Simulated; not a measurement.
# Ge6ZrCo6, r2SCAN: a self-consistent calculation at fixed positions

Program: an electronic-structure code (development build), plane waves with its own PAW datasets. The cell is a crystal's, with a point defect. It was generated, and needn't be a real material.

## Input

Lengths are in Å, energies in eV and positions fractional. Keys for the starting density, mixing and convergence are left out.

```yaml
crystal:
  lattice:
    - [2.449521, 4.266769, 0.007303]
    - [-2.472594, 4.280091, 0.003698]
    - [0.005562, 0.0098, 7.625499]
  atoms:
    - { symbol: Ge, position: [0.337918, 0.352854, 0.020699] }
    - { symbol: Ge, position: [0.660997, 0.657582, 0.991418] }
    - { symbol: Ge, position: [0.99324, 0.013135, 0.330546] }
    - { symbol: Ge, position: [0.992575, 0.002175, 0.653858] }
    - { symbol: Zr, position: [0.010895, 0.998891, 0.999166] }
    - { symbol: Ge, position: [0.527364, 0.478978, 0.249999] }
    - { symbol: Co, position: [0.483277, 0.011955, 0.241397] }
    - { symbol: Co, position: [0.005799, 0.505244, 0.238914] }
    - { symbol: Co, position: [0.977791, 0.51644, 0.742887] }
    - { symbol: Co, position: [0.495787, 0.992833, 0.731763] }
    - { symbol: Co, position: [0.507038, 0.507092, 0.756544] }
    - { symbol: Ge, position: [0.312252, 0.358089, 0.487653] }
    - { symbol: Co, position: [0.663419, 0.66721, 0.501194] }
kpoints:
  mp_grid: { grid: [4, 4, 3], shift: [0.5, 0.0, 0.0] }
magnetization:
  spin_polarized: false
scf:
  occupations: { method: fermi_dirac, width: 0.0389 }
  lower_state_search: "off"
hamiltonian:
  pseudopotentials: { kind: paw }
  xc: r2scan
basis:
  ecutwfc: 500
```

## Result

- Free energy: -60798.3498 eV per cell, -4676.7961 eV per atom (its zero depends on the PAW datasets)
- Energy extrapolated to zero smearing: -60798.3313 eV per cell
- Valence electrons: 198
- k-points at the start of the run: 24
- Spin: not polarised

Electrons near each atom are the smooth valence density's integral over a sphere (radii in Å: Ge 1.40, Zr 1.40, Co 1.39). The spheres may overlap, only waves up to 11 Å⁻¹ are summed, and the values aren't ionic charges.

| Atom | Electrons |
|---|---|
| Ge 1 | 13.84 |
| Ge 2 | 13.73 |
| Ge 3 | 13.48 |
| Ge 4 | 13.30 |
| Zr 5 | 10.25 |
| Ge 6 | 13.93 |
| Co 7 | 17.43 |
| Co 8 | 17.56 |
| Co 9 | 17.28 |
| Co 10 | 17.22 |
| Co 11 | 17.35 |
| Ge 12 | 13.40 |
| Co 13 | 17.03 |

Long-wave Fourier components of the smooth valence density, as its integral over the cell times exp(-iG·r), in electrons:

| h k l | d, Å | Re | Im |
|---|---|---|---|
| 0 0 1 | 7.625 | -6.27 | 0.57 |
| 0 1 0 | 4.275 | -22.3 | 3.85 |
| 1 1 0 | 4.273 | -22.7 | -5.83 |
| 1 0 0 | 4.255 | -18.7 | 4.49 |
| 0 0 2 | 3.813 | -36.4 | -7.81 |
| 1 1 1 | 3.732 | 5.46 | 5.91 |
| 0 1 1 | 3.729 | -12.2 | -5.53 |
| 0 1 -1 | 3.729 | 3.28 | -0.07 |
| 1 1 -1 | 3.724 | -4.27 | -0.72 |
| 1 0 1 | 3.720 | -8.31 | -6.35 |
| 1 0 -1 | 3.712 | 1.49 | 0.13 |
| 1 1 2 | 2.849 | 8.96 | 6.47 |
| 0 1 2 | 2.846 | -4.36 | 0.84 |
| 0 1 -2 | 2.845 | -2.72 | 6.99 |

This state isn't known to be the ground state.
